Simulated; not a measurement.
# Sb4P2Se4, r2SCAN: a self-consistent calculation at fixed positions

Program: an electronic-structure code (development build), plane waves with its own PAW datasets. The cell is a known structure type with other elements put in, then strained and with its atoms displaced. It was generated, and needn't be a real material.

## Input

Lengths are in Å, energies in eV and positions fractional. Keys for the starting density, mixing and convergence are left out.

```yaml
crystal:
  lattice:
    - [-0.01375, 3.812837, -0.052585]
    - [5.49791, -1.925086, -0.040215]
    - [0.084725, 2.056628, -11.217808]
  atoms:
    - { symbol: Sb, position: [0.932685, 0.736923, 0.821137] }
    - { symbol: Sb, position: [0.032935, 0.277512, 0.175132] }
    - { symbol: Sb, position: [0.804765, 0.201116, 0.597576] }
    - { symbol: Sb, position: [0.209471, 0.79329, 0.399945] }
    - { symbol: P, position: [0.395581, 0.773644, 0.99249] }
    - { symbol: P, position: [0.562286, 0.234632, 0.021423] }
    - { symbol: Se, position: [0.221717, 0.172985, 0.757318] }
    - { symbol: Se, position: [0.81528, 0.818907, 0.235749] }
    - { symbol: Se, position: [0.550745, 0.781535, 0.591538] }
    - { symbol: Se, position: [0.422644, 0.193415, 0.41602] }
kpoints:
  mp_grid: { grid: [5, 4, 2], shift: [0.5, 0.0, 0.5] }
magnetization:
  spin_polarized: false
scf:
  occupations: { method: fermi_dirac }
  lower_state_search: "off"
hamiltonian:
  pseudopotentials: { kind: paw }
  xc: r2scan
basis:
  ecutwfc: 500
```

## Result

- Free energy: -49425.4866 eV per cell, -4942.5487 eV per atom (its zero depends on the PAW datasets)
- Energy extrapolated to zero smearing: -49425.4824 eV per cell
- Valence electrons: 134
- k-points at the start of the run: 20
- Spin: not polarised

Electrons near each atom are the smooth valence density's integral over a sphere (radii in Å: Sb 1.40, P 1.39, Se 1.40). The spheres may overlap, only waves up to 11 Å⁻¹ are summed, and the values aren't ionic charges.

| Atom | Electrons |
|---|---|
| Sb 1 | 13.05 |
| Sb 2 | 13.09 |
| Sb 3 | 13.28 |
| Sb 4 | 13.36 |
| P 5 | 4.22 |
| P 6 | 4.34 |
| Se 7 | 15.23 |
| Se 8 | 15.14 |
| Se 9 | 15.32 |
| Se 10 | 15.44 |

Long-wave Fourier components of the smooth valence density, as its integral over the cell times exp(-iG·r), in electrons:

| h k l | d, Å | Re | Im |
|---|---|---|---|
| 0 0 1 | 11.186 | -25.6 | 0.24 |
| 0 0 2 | 5.593 | -15.0 | -2.66 |
| 0 1 0 | 5.490 | 24.8 | 1.20 |
| 0 1 1 | 4.969 | -9.48 | 1.01 |
| 0 1 -1 | 4.889 | -13.7 | -0.62 |
| 0 1 2 | 3.959 | -15.9 | 0.02 |
| 0 1 -2 | 3.879 | 8.59 | -3.13 |
| 0 0 3 | 3.729 | -12.4 | -1.65 |
| 1 -1 1 | 3.574 | 13.5 | 2.03 |
| 1 0 1 | 3.565 | 20.2 | -0.77 |
| 1 -1 0 | 3.552 | 10.6 | -2.21 |
| 1 0 0 | 3.529 | 5.74 | -1.40 |
| 1 0 2 | 3.279 | -4.80 | -2.48 |
| 1 -1 2 | 3.273 | 13.9 | 2.95 |

This state isn't known to be the ground state.
